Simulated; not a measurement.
# Rh3B2Er, LDA +U: a self-consistent calculation at fixed positions

Program: an electronic-structure code (development build), plane waves with its own PAW datasets. The cell matches entry 1510671 of the Crystallography Open Database, at 1.036 times its volume per atom.

## Input

Lengths are in Å, energies in eV and positions fractional. Keys for the starting density, mixing and convergence are left out.

```yaml
crystal:
  lattice:
    - [2.70933376, 4.69516347, 0.0]
    - [2.70933376, -4.69516347, 0.0]
    - [0.04916772, 0.0, -3.13714354]
  atoms:
    - { symbol: Rh, position: [0.5, 0.0, 0.5], spin: 1, spin_axis: [0.01567, 0.0, -0.99988] }
    - { symbol: Rh, position: [0.0, 0.5, 0.5], spin: -1, spin_axis: [0.01567, 0.0, -0.99988] }
    - { symbol: B, position: [0.336, 0.664, 0.0] }
    - { symbol: B, position: [0.664, 0.336, 0.0] }
    - { symbol: Er, position: [0.0, 0.0, 0.0], spin: 3, spin_axis: [0.01567, 0.0, -0.99988] }
    - { symbol: Rh, position: [0.5, 0.5, 0.5], spin: -1, spin_axis: [0.01567, 0.0, -0.99988] }
kpoints:
  mp_grid: { grid: [4, 4, 6], shift: [0.0, 0.0, 0.0] }
magnetization:
  noncollinear: true
  spin_orbit: false
scf:
  occupations: { method: fermi_dirac, width: 0.019 }
hamiltonian:
  pseudopotentials: { kind: paw }
  xc: lda
  hubbard:
    projectors: all-electron-ortho-atomic
    sites:
      - { species: Er, l: f, u_eff: 7.17 }
      - { species: Rh, l: d, u_eff: 1.03 }
basis:
  ecutwfc: 420
```

## Result

- Free energy: -30998.9146 eV per cell, -5166.4858 eV per atom (its zero depends on the PAW datasets)
- Energy extrapolated to zero smearing: -30998.9116 eV per cell
- Valence electrons: 79
- k-points at the start of the run: 52
- Spin: spinor wavefunctions
- Total spin moment of the cell: about (0.1, 0.0, -3.1) μB

Electrons near each atom are the smooth valence density's integral over a sphere (radii in Å: Rh 1.40, B 1.15, Er 1.40). The spheres may overlap, only waves up to 11 Å⁻¹ are summed, and the values aren't ionic charges. The spin moments are the program's own, under a smooth weight round each atom that overlaps its neighbours', so an atom can show some of a neighbour's spin and they needn't add up to the total.

| Atom | Electrons | Spin moment (x, y, z), μB |
|---|---|---|
| Rh 1 | 16.64 | 0.00, 0.00, -0.01 |
| Rh 2 | 16.64 | 0.00, 0.00, -0.02 |
| B 3 | 2.94 | 0.00, 0.00, 0.00 |
| B 4 | 2.94 | 0.00, 0.00, 0.00 |
| Er 5 | 19.84 | 0.05, 0.00, -2.92 |
| Rh 6 | 16.68 | 0.00, 0.00, -0.01 |

Eigenvalues of the Hubbard occupation matrices (spin and orbital together):

- Rh 1 4d: 0.77 0.77 0.77 0.78 0.79 0.80 0.87 0.87 0.90 0.90
- Rh 2 4d: 0.77 0.77 0.77 0.78 0.79 0.80 0.87 0.87 0.90 0.90
- Er 5 4f: 0.01 0.01 0.01 1.00 1.00 1.00 1.00 1.00 1.00 1.00 1.00 1.00 1.00 1.00
- Rh 6 4d: 0.77 0.77 0.77 0.78 0.79 0.80 0.87 0.87 0.90 0.90

Long-wave Fourier components of the smooth valence density, as its integral over the cell times exp(-iG·r), in electrons:

| h k l | d, Å | Re | Im |
|---|---|---|---|
| 1 -1 0 | 4.695 | 1.99 | 0.00 |
| 0 1 0 | 4.693 | 1.81 | 0.00 |
| 1 0 0 | 4.693 | 1.81 | 0.00 |
| 0 0 1 | 3.137 | -15.7 | 0.00 |
| 1 -2 0 | 2.710 | 5.62 | 0.00 |
| 2 -1 0 | 2.710 | 5.62 | 0.00 |
| 1 1 0 | 2.709 | 5.62 | 0.00 |
| 0 1 1 | 2.625 | 21.4 | 0.00 |
| 1 0 1 | 2.625 | 21.4 | 0.00 |
| 1 -1 1 | 2.608 | 21.4 | 0.00 |
| 1 -1 -1 | 2.608 | 21.4 | 0.00 |
| 0 1 -1 | 2.592 | 21.2 | 0.00 |
| 1 0 -1 | 2.592 | 21.2 | 0.00 |
| 2 -2 0 | 2.348 | 35.8 | 0.00 |

This state isn't known to be the ground state. An open f shell has many self-consistent states, and a run often ends in a higher one.
